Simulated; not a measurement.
# Sn2Cd2S8Li4, PBE: a self-consistent calculation at fixed positions

Program: an electronic-structure code (development build), plane waves with its own PAW datasets. The cell is a slab in vacuum. It was generated, and needn't be a real material.

## Input

Lengths are in Å, energies in eV and positions fractional. Keys for the starting density, mixing and convergence are left out.

```yaml
crystal:
  lattice:
    - [7.73019, 0.0, 0.0]
    - [0.196237, 6.714765, 0.0]
    - [0.0, 0.0, 22.87343761]
  atoms:
    - { symbol: Sn, position: [0.506253, 0.19951, 0.38563755] }
    - { symbol: Sn, position: [0.000316, 0.831169, 0.53082861] }
    - { symbol: Cd, position: [0.488738, 0.868397, 0.52444136] }
    - { symbol: Cd, position: [0.983991, 0.14774, 0.37161008] }
    - { symbol: S, position: [0.509279, 0.1936, 0.48094721] }
    - { symbol: S, position: [0.981174, 0.78629, 0.62645512] }
    - { symbol: S, position: [0.455025, 0.866099, 0.62838992] }
    - { symbol: S, position: [0.004924, 0.15399, 0.49518637] }
    - { symbol: S, position: [0.220994, 0.322578, 0.62575131] }
    - { symbol: S, position: [0.21588, 0.678664, 0.4891689] }
    - { symbol: S, position: [0.697612, 0.360374, 0.62357045] }
    - { symbol: S, position: [0.741279, 0.656871, 0.49106659] }
    - { symbol: Li, position: [0.20929, 0.320974, 0.52245158] }
    - { symbol: Li, position: [0.258904, 0.652119, 0.3911574] }
    - { symbol: Li, position: [0.750602, 0.329218, 0.51712761] }
    - { symbol: Li, position: [0.775987, 0.634029, 0.37932247] }
kpoints:
  mp_grid: { grid: [3, 3, 1], shift: [0.5, 0.5, 0.0] }
magnetization:
  spin_polarized: false
scf:
  occupations: { method: fermi_dirac }
  lower_state_search: "off"
hamiltonian:
  pseudopotentials: { kind: paw }
  xc: pbe
efield:
  axis: 3
  dipole_correction: true
basis:
  ecutwfc: 420
```

## Result

- Free energy: -36589.4808 eV per cell, -2286.8426 eV per atom (its zero depends on the PAW datasets)
- Energy extrapolated to zero smearing: -36589.2569 eV per cell
- Valence electrons: 128
- k-points at the start of the run: 5
- Spin: not polarised

Electrons near each atom are the smooth valence density's integral over a sphere (radii in Å: Sn 1.40, Cd 1.40, S 1.32, Li 1.40). The spheres may overlap, only waves up to 11 Å⁻¹ are summed, and the values aren't ionic charges.

| Atom | Electrons |
|---|---|
| Sn 1 | 12.30 |
| Sn 2 | 12.75 |
| Cd 3 | 18.88 |
| Cd 4 | 18.57 |
| S 5 | 5.55 |
| S 6 | 5.15 |
| S 7 | 4.91 |
| S 8 | 5.46 |
| S 9 | 4.79 |
| S 10 | 5.59 |
| S 11 | 4.78 |
| S 12 | 5.35 |
| Li 13 | 3.18 |
| Li 14 | 2.48 |
| Li 15 | 3.17 |
| Li 16 | 2.30 |

Long-wave Fourier components of the smooth valence density, as its integral over the cell times exp(-iG·r), in electrons:

| h k l | d, Å | Re | Im |
|---|---|---|---|
| 0 0 1 | 22.873 | -108 | -5.45 |
| 0 0 2 | 11.437 | 60.1 | 6.08 |
| 1 0 0 | 7.727 | 1.16 | 0.34 |
| 0 0 3 | 7.625 | -13.9 | 0.27 |
| 1 0 1 | 7.321 | 4.12 | -5.51 |
| 1 0 -1 | 7.321 | -1.58 | 5.66 |
| 0 1 0 | 6.715 | 26.2 | -3.04 |
| 0 1 1 | 6.443 | -42.0 | -9.30 |
| 0 1 -1 | 6.443 | -2.91 | 3.27 |
| 1 0 2 | 6.403 | -10.5 | 5.67 |
| 1 0 -2 | 6.403 | -2.84 | -7.72 |
| 0 1 2 | 5.790 | 42.3 | 24.1 |
| 0 1 -2 | 5.790 | -15.4 | 9.93 |
| 0 0 4 | 5.718 | -6.64 | -12.0 |

This state isn't known to be the ground state.
